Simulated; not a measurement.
# TeCd2Na3O6, PBE: a self-consistent calculation at fixed positions

Program: an electronic-structure code (development build), plane waves with its own PAW datasets. The cell is a known structure type with other elements put in, at an estimated volume. It was generated, and needn't be a real material.

## Input

Lengths are in Å, energies in eV and positions fractional. Keys for the starting density, mixing and convergence are left out.

```yaml
crystal:
  lattice:
    - [2.833638, 4.903738, 0.0]
    - [2.833638, -4.903738, 0.0]
    - [1.894862, 0.0, -5.716135]
  atoms:
    - { symbol: Te, position: [0.0, 0.0, 0.0] }
    - { symbol: Cd, position: [0.6675, 0.3325, 0.0] }
    - { symbol: Cd, position: [0.3325, 0.6675, 0.0] }
    - { symbol: Na, position: [0.5, 0.5, 0.5] }
    - { symbol: Na, position: [0.8315, 0.1685, 0.5] }
    - { symbol: Na, position: [0.1685, 0.8315, 0.5] }
    - { symbol: O, position: [0.6185, 0.9303, 0.2103] }
    - { symbol: O, position: [0.0697, 0.3815, 0.7897] }
    - { symbol: O, position: [0.3815, 0.0697, 0.7897] }
    - { symbol: O, position: [0.9303, 0.6185, 0.2103] }
    - { symbol: O, position: [0.7499, 0.7499, 0.8031] }
    - { symbol: O, position: [0.2501, 0.2501, 0.1969] }
kpoints:
  mp_grid: { grid: [4, 4, 3], shift: [0.0, 0.0, 0.5] }
magnetization:
  spin_polarized: false
scf:
  occupations: { method: fermi_dirac }
  lower_state_search: "off"
hamiltonian:
  pseudopotentials: { kind: paw }
  xc: pbe
basis:
  ecutwfc: 420
```

## Result

- Free energy: -31352.8603 eV per cell, -2612.7384 eV per atom (its zero depends on the PAW datasets)
- Energy extrapolated to zero smearing: -31352.8097 eV per cell
- Valence electrons: 119
- k-points at the start of the run: 17
- Spin: not polarised

Electrons near each atom are the smooth valence density's integral over a sphere (radii in Å: Te 1.40, Cd 1.40, Na 1.40, O 0.95). The spheres may overlap, only waves up to 11 Å⁻¹ are summed, and the values aren't ionic charges.

| Atom | Electrons |
|---|---|
| Te 1 | 14.25 |
| Cd 2 | 18.88 |
| Cd 3 | 18.88 |
| Na 4 | 8.34 |
| Na 5 | 8.33 |
| Na 6 | 8.33 |
| O 7 | 5.63 |
| O 8 | 5.63 |
| O 9 | 5.63 |
| O 10 | 5.63 |
| O 11 | 5.64 |
| O 12 | 5.64 |

Long-wave Fourier components of the smooth valence density, as its integral over the cell times exp(-iG·r), in electrons:

| h k l | d, Å | Re | Im |
|---|---|---|---|
| 0 0 1 | 5.716 | 33.6 | 0.00 |
| 1 -1 0 | 4.904 | -2.37 | 0.00 |
| 0 1 0 | 4.716 | -2.60 | 0.00 |
| 1 0 0 | 4.716 | -2.60 | 0.00 |
| 0 1 1 | 4.260 | -2.43 | 0.00 |
| 1 0 1 | 4.260 | -2.43 | 0.00 |
| 1 -1 1 | 3.722 | -3.08 | 0.00 |
| 1 -1 -1 | 3.722 | -3.08 | 0.00 |
| 0 1 -1 | 3.227 | -4.94 | 0.00 |
| 1 0 -1 | 3.227 | -4.94 | 0.00 |
| 0 0 2 | 2.858 | 32.2 | 0.00 |
| 0 1 2 | 2.812 | -6.35 | 0.00 |
| 1 0 2 | 2.812 | -6.35 | 0.00 |
| 1 1 1 | 2.796 | 13.1 | 0.00 |

This state isn't known to be the ground state.
